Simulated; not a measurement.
# H6Li2Eu2, a composed functional: a self-consistent calculation at fixed positions

Program: an electronic-structure code (development build), plane waves with its own PAW datasets. The cell is a slab in vacuum. It was generated, and needn't be a real material.

## Input

Lengths are in Å, energies in eV and positions fractional. Keys for the starting density, mixing and convergence are left out.

```yaml
crystal:
  lattice:
    - [3.722777, 0.0, 0.0]
    - [-0.254216, 5.248896, 0.0]
    - [0.0, 0.0, 21.24154924]
  atoms:
    - { symbol: H, position: [0.483182, 0.41428, 0.47215647] }
    - { symbol: H, position: [0.528552, 0.909347, 0.58641891] }
    - { symbol: H, position: [0.966174, 0.655819, 0.40015914] }
    - { symbol: H, position: [0.004746, 0.155637, 0.52766466] }
    - { symbol: H, position: [0.049056, 0.116931, 0.40312745] }
    - { symbol: H, position: [0.990835, 0.636878, 0.54259983] }
    - { symbol: Li, position: [0.036213, 0.338901, 0.4692991] }
    - { symbol: Li, position: [0.068398, 0.921507, 0.58837288] }
    - { symbol: Eu, position: [0.559763, 0.874814, 0.46316322] }
    - { symbol: Eu, position: [0.527313, 0.391797, 0.59984086] }
kpoints:
  mp_grid: { grid: [5, 4, 1], shift: [0.5, 0.5, 0.0] }
magnetization:
  spin_polarized: false
scf:
  occupations: { method: cold, width: 0.0191 }
  lower_state_search: "off"
hamiltonian:
  pseudopotentials: { kind: paw }
  xc: { exchange: pbe, correlation: pbe }
efield:
  axis: 3
  dipole_correction: true
basis:
  ecutwfc: 420
```

## Result

- Free energy: -18024.5892 eV per cell, -1802.4589 eV per atom (its zero depends on the PAW datasets)
- Energy extrapolated to zero smearing: -18024.5898 eV per cell
- Valence electrons: 46
- k-points at the start of the run: 10
- Spin: not polarised

Electrons near each atom are the smooth valence density's integral over a sphere (radii in Å: H 0.66, Li 1.40, Eu 1.40). The spheres may overlap, only waves up to 11 Å⁻¹ are summed, and the values aren't ionic charges.

| Atom | Electrons |
|---|---|
| H 1 | 0.63 |
| H 2 | 0.64 |
| H 3 | 0.58 |
| H 4 | 0.66 |
| H 5 | 0.59 |
| H 6 | 0.63 |
| Li 7 | 3.20 |
| Li 8 | 3.04 |
| Eu 9 | 14.61 |
| Eu 10 | 14.70 |

Long-wave Fourier components of the smooth valence density, as its integral over the cell times exp(-iG·r), in electrons:

| h k l | d, Å | Re | Im |
|---|---|---|---|
| 0 0 1 | 21.241 | -40.6 | 6.52 |
| 0 0 2 | 10.621 | 27.0 | -8.96 |
| 0 0 3 | 7.080 | -10.7 | 5.67 |
| 0 0 4 | 5.310 | -2.60 | 2.00 |
| 0 1 0 | 5.249 | -0.09 | 0.20 |
| 0 1 1 | 5.096 | 4.58 | -7.76 |
| 0 1 -1 | 5.096 | -7.01 | 5.16 |
| 0 1 2 | 4.706 | -5.11 | 14.6 |
| 0 1 -2 | 4.706 | 13.9 | -6.63 |
| 0 0 5 | 4.248 | 9.48 | -11.0 |
| 0 1 3 | 4.217 | 2.44 | -17.9 |
| 0 1 -3 | 4.217 | -17.7 | 4.55 |
| 0 1 4 | 3.733 | 1.20 | 16.5 |
| 0 1 -4 | 3.733 | 17.1 | -0.89 |

This state isn't known to be the ground state.
